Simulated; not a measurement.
# HSnGaCa, HSE06 with spin-orbit coupling: a self-consistent calculation at fixed positions

Program: an electronic-structure code (development build), plane waves with its own PAW datasets. The cell matches entry 4124019 of the Crystallography Open Database, at 0.972 times its volume per atom.

## Input

Lengths are in Å, energies in eV and positions fractional. Keys for the starting density, mixing and convergence are left out.

```yaml
crystal:
  lattice:
    - [2.171632, 3.761373, 0.0]
    - [-2.171632, 3.761373, 0.0]
    - [0.0, 0.0, 4.920392]
  atoms:
    - { symbol: H, position: [0.6667, 0.6666, 0.964] }
    - { symbol: Sn, position: [0.3333, 0.3334, 0.4465] }
    - { symbol: Ga, position: [0.6667, 0.6666, 0.6164] }
    - { symbol: Ca, position: [0.0, 0.0, 0.0] }
kpoints:
  mp_grid: { grid: [3, 3, 2], shift: [0, 0, 0] }
magnetization:
  noncollinear: true
  spin_orbit: true
scf:
  occupations: { method: fermi_dirac }
hamiltonian:
  pseudopotentials: { kind: paw_fr }
  xc: hse06
basis:
  ecutwfc: 420
```

## Result

The hybrid ran on the mesh above. Its free energy and density were then corrected to a 5×5×4 mesh, by adding the change that a PBE run showed between the two meshes.

- Free energy: -11644.2614 eV per cell, -2911.0654 eV per atom (its zero depends on the PAW datasets)
- Valence electrons: 38
- k-points at the start of the run: 8
- Spin: spinor wavefunctions, with every site's spin moment under 0.01 μB

Electrons near each atom are the smooth valence density's integral over a sphere (radii in Å: H 0.66, Sn 1.40, Ga 1.40, Ca 1.40). The spheres may overlap, only waves up to 11 Å⁻¹ are summed, and the values aren't ionic charges.

| Atom | Electrons |
|---|---|
| H 1 | 0.66 |
| Sn 2 | 12.46 |
| Ga 3 | 12.25 |
| Ca 4 | 8.34 |

Long-wave Fourier components of the smooth valence density, as its integral over the cell times exp(-iG·r), in electrons:

| h k l | d, Å | Re | Im |
|---|---|---|---|
| 0 0 1 | 4.920 | -10.4 | 3.94 |
| 0 1 0 | 3.761 | -3.86 | 1.02 |
| 1 0 0 | 3.761 | -3.85 | 1.02 |
| 1 1 0 | 3.761 | -3.85 | -1.02 |
| 0 1 1 | 2.988 | 4.66 | -0.36 |
| 0 1 -1 | 2.988 | 20.1 | 3.12 |
| 1 0 1 | 2.988 | 4.65 | -0.35 |
| 1 0 -1 | 2.988 | 20.1 | 3.12 |
| 1 1 1 | 2.988 | 20.1 | -3.12 |
| 1 1 -1 | 2.988 | 4.65 | 0.35 |
| 0 0 2 | 2.460 | 11.3 | -3.64 |
| 1 -1 0 | 2.172 | 17.6 | 0.00 |
| 1 2 0 | 2.172 | 17.6 | 0.00 |
| 2 1 0 | 2.172 | 17.6 | 0.00 |

This state isn't known to be the ground state.
